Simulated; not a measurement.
# Li2O3Pd, PBE: a self-consistent calculation at fixed positions

Program: an electronic-structure code (development build), plane waves with its own PAW datasets. The cell is a known structure type with other elements put in, at an estimated volume. It was generated, and needn't be a real material.

## Input

Lengths are in Å, energies in eV and positions fractional. Keys for the starting density, mixing and convergence are left out.

```yaml
crystal:
  lattice:
    - [0.0, 4.164768, 0.0]
    - [4.477009, -2.082384, 0.0]
    - [0.0, 0.0, -3.268216]
  atoms:
    - { symbol: Li, position: [0.6595, 0.319, 0.5] }
    - { symbol: Li, position: [0.3405, 0.681, 0.5] }
    - { symbol: O, position: [0.5, 0.0, 0.0] }
    - { symbol: O, position: [0.8569, 0.7138, 0.5] }
    - { symbol: O, position: [0.1431, 0.2862, 0.5] }
    - { symbol: Pd, position: [0.0, 0.0, 0.0] }
kpoints:
  mp_grid: { grid: [5, 4, 6], shift: [0.5, 0.0, 0.5] }
magnetization:
  spin_polarized: false
scf:
  occupations: { method: fermi_dirac }
  lower_state_search: "off"
hamiltonian:
  pseudopotentials: { kind: paw }
  xc: pbe
basis:
  ecutwfc: 420
```

## Result

- Free energy: -9084.0970 eV per cell, -1514.0162 eV per atom (its zero depends on the PAW datasets)
- Energy extrapolated to zero smearing: -9084.0581 eV per cell
- Valence electrons: 42
- k-points at the start of the run: 33
- Spin: not polarised

Electrons near each atom are the smooth valence density's integral over a sphere (radii in Å: Li 1.40, O 0.95, Pd 1.40). The spheres may overlap, only waves up to 11 Å⁻¹ are summed, and the values aren't ionic charges.

| Atom | Electrons |
|---|---|
| Li 1 | 3.78 |
| Li 2 | 3.78 |
| O 3 | 5.60 |
| O 4 | 5.62 |
| O 5 | 5.62 |
| Pd 6 | 17.46 |

Long-wave Fourier components of the smooth valence density, as its integral over the cell times exp(-iG·r), in electrons:

| h k l | d, Å | Re | Im |
|---|---|---|---|
| 0 1 0 | 4.477 | 15.4 | 0.00 |
| 1 0 0 | 3.776 | 12.1 | 0.00 |
| 1 -1 0 | 3.776 | 12.1 | 0.00 |
| 0 0 1 | 3.268 | 3.41 | 0.00 |
| 0 1 1 | 2.640 | 17.7 | 0.00 |
| 0 1 -1 | 2.640 | 17.7 | 0.00 |
| 1 0 1 | 2.471 | 2.88 | 0.00 |
| 1 0 -1 | 2.471 | 2.88 | 0.00 |
| 1 -1 1 | 2.471 | 2.88 | 0.00 |
| 1 -1 -1 | 2.471 | 2.88 | 0.00 |
| 1 1 0 | 2.426 | 2.16 | 0.00 |
| 1 -2 0 | 2.426 | 2.16 | 0.00 |
| 0 2 0 | 2.239 | 3.64 | 0.00 |
| 2 -1 0 | 2.082 | 20.3 | 0.00 |

This state isn't known to be the ground state.
